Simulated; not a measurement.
# O2S2La2Cu2, r2SCAN with spin-orbit coupling: a self-consistent calculation at fixed positions

Program: an electronic-structure code (development build), plane waves with its own PAW datasets. The cell is strained, with displaced atoms. It was generated, and needn't be a real material.

## Input

Lengths are in Å, energies in eV and positions fractional. Keys for the starting density, mixing and convergence are left out.

```yaml
crystal:
  lattice:
    - [3.956806, -0.00361, -0.020609]
    - [-0.00361, 4.121632, -0.121427]
    - [-0.043925, -0.258805, 8.525912]
  atoms:
    - { symbol: O, position: [0.236886, 0.759702, 0.017855] }
    - { symbol: O, position: [0.731077, 0.270002, 0.001121] }
    - { symbol: S, position: [0.251371, 0.230138, 0.675063] }
    - { symbol: S, position: [0.730353, 0.750379, 0.357736] }
    - { symbol: La, position: [0.253054, 0.273749, 0.145256] }
    - { symbol: La, position: [0.737975, 0.747392, 0.858224] }
    - { symbol: Cu, position: [0.212124, 0.76265, 0.492812], spin: 1, spin_axis: [-0.00515, -0.03034, 0.99953] }
    - { symbol: Cu, position: [0.773586, 0.235536, 0.506497], spin: 1, spin_axis: [-0.00515, -0.03034, 0.99953] }
kpoints:
  mp_grid: { grid: [5, 5, 2], shift: [0.0, 0.0, 0.5] }
magnetization:
  noncollinear: true
  spin_orbit: true
scf:
  occupations: { method: fermi_dirac }
hamiltonian:
  pseudopotentials: { kind: paw_fr }
  xc: r2scan
basis:
  ecutwfc: 500
```

## Result

- Free energy: -28721.2323 eV per cell, -3590.1540 eV per atom (its zero depends on the PAW datasets)
- Energy extrapolated to zero smearing: -28721.2323 eV per cell
- Valence electrons: 84
- k-points at the start of the run: 50
- Spin: spinor wavefunctions, with every site's spin moment under 0.01 μB

Electrons near each atom are the smooth valence density's integral over a sphere (radii in Å: O 0.95, S 1.32, La 1.40, Cu 1.40). The spheres may overlap, only waves up to 11 Å⁻¹ are summed, and the values aren't ionic charges.

| Atom | Electrons |
|---|---|
| O 1 | 5.76 |
| O 2 | 5.77 |
| S 3 | 5.42 |
| S 4 | 5.51 |
| La 5 | 8.30 |
| La 6 | 8.21 |
| Cu 7 | 18.69 |
| Cu 8 | 18.60 |

Long-wave Fourier components of the smooth valence density, as the integral over the cell of the density times exp(-iG·r), in electrons:

| h k l | d, Å | Re | Im |
|---|---|---|---|
| 0 0 1 | 8.514 | -19.0 | -0.29 |
| 0 0 2 | 4.257 | 37.2 | -0.39 |
| 0 1 0 | 4.116 | 1.91 | 0.10 |
| 1 0 0 | 3.957 | 4.96 | 0.17 |
| 0 1 -1 | 3.796 | -3.18 | -1.50 |
| 0 1 1 | 3.622 | -4.25 | 0.43 |
| 1 0 -1 | 3.603 | -1.95 | -0.72 |
| 1 0 1 | 3.574 | -10.5 | -0.80 |
| 0 1 -2 | 3.052 | 16.6 | 0.88 |
| 1 0 -2 | 2.913 | 15.9 | 1.91 |
| 1 0 2 | 2.883 | -4.69 | 1.03 |
| 0 1 2 | 2.874 | -11.0 | 1.15 |
| 1 -1 0 | 2.856 | -24.0 | -2.11 |
| 1 1 0 | 2.849 | 25.1 | 1.20 |

This state isn't known to be the ground state.
